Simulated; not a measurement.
# Bi2Te2S, a composed functional: a self-consistent calculation at fixed positions

Program: an electronic-structure code (development build), plane waves with its own PAW datasets. The cell is a slab in vacuum. It was generated, and needn't be a real material.

## Input

Lengths are in Å, energies in eV and positions fractional. Keys for the starting density, mixing and convergence are left out.

```yaml
crystal:
  lattice:
    - [4.454282, 0.0, 0.0]
    - [-0.024316, -10.68947, 0.0]
    - [0.0, 0.0, 11.1736]
  atoms:
    - { symbol: Bi, position: [0.528502, 0.180694, 0.037181] }
    - { symbol: Bi, position: [0.071688, 0.875666, 0.220657] }
    - { symbol: Te, position: [0.055882, 0.393797, 0.102144] }
    - { symbol: Te, position: [0.560232, 0.681237, 0.15209] }
    - { symbol: S, position: [0.558713, 0.075022, 0.296987] }
kpoints:
  mp_grid: { grid: [4, 2, 1], shift: [0.5, 0.0, 0.0] }
magnetization:
  spin_polarized: false
scf:
  occupations: { method: fermi_dirac }
  lower_state_search: "off"
hamiltonian:
  pseudopotentials: { kind: paw }
  xc: { exchange: r2scan, correlation: pbesol }
basis:
  ecutwfc: 500
```

## Result

- Free energy: -39765.8936 eV per cell, -7953.1787 eV per atom (its zero depends on the PAW datasets)
- Energy extrapolated to zero smearing: -39765.8331 eV per cell
- Valence electrons: 68
- k-points at the start of the run: 4
- Spin: not polarised

Electrons near each atom are the smooth valence density's integral over a sphere (radii in Å: Bi 1.40, Te 1.40, S 1.32). The spheres may overlap, only waves up to 11 Å⁻¹ are summed, and the values aren't ionic charges.

| Atom | Electrons |
|---|---|
| Bi 1 | 12.53 |
| Bi 2 | 12.50 |
| Te 3 | 13.86 |
| Te 4 | 13.95 |
| S 5 | 4.98 |

Long-wave Fourier components of the smooth valence density, as its integral over the cell times exp(-iG·r), in electrons:

| h k l | d, Å | Re | Im |
|---|---|---|---|
| 0 0 1 | 11.174 | 35.6 | -44.3 |
| 0 1 0 | 10.690 | 2.48 | -1.06 |
| 0 1 1 | 7.724 | 2.33 | -12.1 |
| 0 1 -1 | 7.724 | -16.3 | -5.33 |
| 0 0 2 | 5.587 | -5.22 | -32.5 |
| 0 2 0 | 5.345 | -10.3 | 1.73 |
| 0 1 2 | 4.951 | -4.93 | -9.35 |
| 0 1 -2 | 4.951 | -10.6 | -32.8 |
| 0 2 1 | 4.822 | -5.22 | 3.34 |
| 0 2 -1 | 4.822 | -15.2 | -5.01 |
| 1 0 0 | 4.454 | -4.71 | -0.92 |
| 1 0 1 | 4.138 | -5.93 | -1.00 |
| 1 0 -1 | 4.138 | -3.04 | 0.62 |
| 1 -1 0 | 4.115 | -4.09 | -0.07 |

This state isn't known to be the ground state.
